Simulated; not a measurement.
# Fe2N4C2, PBE0: a self-consistent calculation at fixed positions

Program: an electronic-structure code (development build), plane waves with its own PAW datasets. The cell is strained, with displaced atoms. It was generated, and needn't be a real material.

## Input

Lengths are in Å, energies in eV and positions fractional. Keys for the starting density, mixing and convergence are left out.

```yaml
crystal:
  lattice:
    - [1.706466, 2.812997, -0.065206]
    - [-1.725068, 2.823738, -0.063658]
    - [-0.004454, -0.21396, 9.471738]
  atoms:
    - { symbol: Fe, position: [0.99663, 0.014338, 0.505252] }
    - { symbol: Fe, position: [0.014, 0.995518, 0.000321] }
    - { symbol: "N", position: [0.669956, 0.666924, 0.380497] }
    - { symbol: "N", position: [0.332989, 0.321926, 0.878724] }
    - { symbol: "N", position: [0.664344, 0.661449, 0.125147] }
    - { symbol: "N", position: [0.321062, 0.343783, 0.613798] }
    - { symbol: C, position: [0.649533, 0.669674, 0.252104] }
    - { symbol: C, position: [0.342021, 0.34348, 0.750479] }
kpoints:
  mp_grid: { grid: [4, 4, 1], shift: [0, 0, 0] }
magnetization:
  spin_polarized: false
scf:
  occupations: { method: fermi_dirac, width: 0.0166 }
hamiltonian:
  pseudopotentials: { kind: paw }
  xc: pbe0
basis:
  ecutwfc: 420
```

## Result

The hybrid ran on the mesh above. Its free energy and density were then corrected to a 6×6×2 mesh, by adding the change that a PBE run showed between the two meshes.

- Free energy: -10992.3707 eV per cell, -1374.0463 eV per atom (its zero depends on the PAW datasets)
- Valence electrons: 60
- k-points at the start of the run: 10
- Spin: not polarised

Electrons near each atom are the smooth valence density's integral over a sphere (radii in Å: Fe 1.40, N 1.02, C 1.06). The spheres may overlap, only waves up to 11 Å⁻¹ are summed, and the values aren't ionic charges.

| Atom | Electrons |
|---|---|
| Fe 1 | 15.36 |
| Fe 2 | 15.22 |
| N 3 | 5.36 |
| N 4 | 5.34 |
| N 5 | 5.39 |
| N 6 | 5.23 |
| C 7 | 5.32 |
| C 8 | 4.98 |

Long-wave Fourier components of the smooth valence density, as the integral over the cell of the density times exp(-iG·r), in electrons:

| h k l | d, Å | Re | Im |
|---|---|---|---|
| 0 0 1 | 9.464 | -0.33 | 0.24 |
| 0 0 2 | 4.732 | 22.5 | -0.86 |
| 0 0 3 | 3.155 | -0.55 | 1.49 |
| 0 1 0 | 2.939 | 13.5 | -0.62 |
| 1 0 0 | 2.922 | 13.6 | -0.88 |
| 0 1 -1 | 2.825 | -10.7 | 0.68 |
| 1 1 0 | 2.816 | 13.6 | -1.63 |
| 1 0 -1 | 2.812 | -11.1 | -1.85 |
| 0 1 1 | 2.789 | 11.3 | 1.48 |
| 1 0 1 | 2.773 | 10.6 | -0.50 |
| 1 1 -1 | 2.733 | 10.9 | -0.31 |
| 1 1 1 | 2.666 | -10.4 | 0.20 |
| 0 1 -2 | 2.522 | 21.6 | -0.67 |
| 1 0 -2 | 2.514 | 22.0 | -0.11 |

This state isn't known to be the ground state. Spin polarisation was switched off, and a magnetic state may lie much lower.
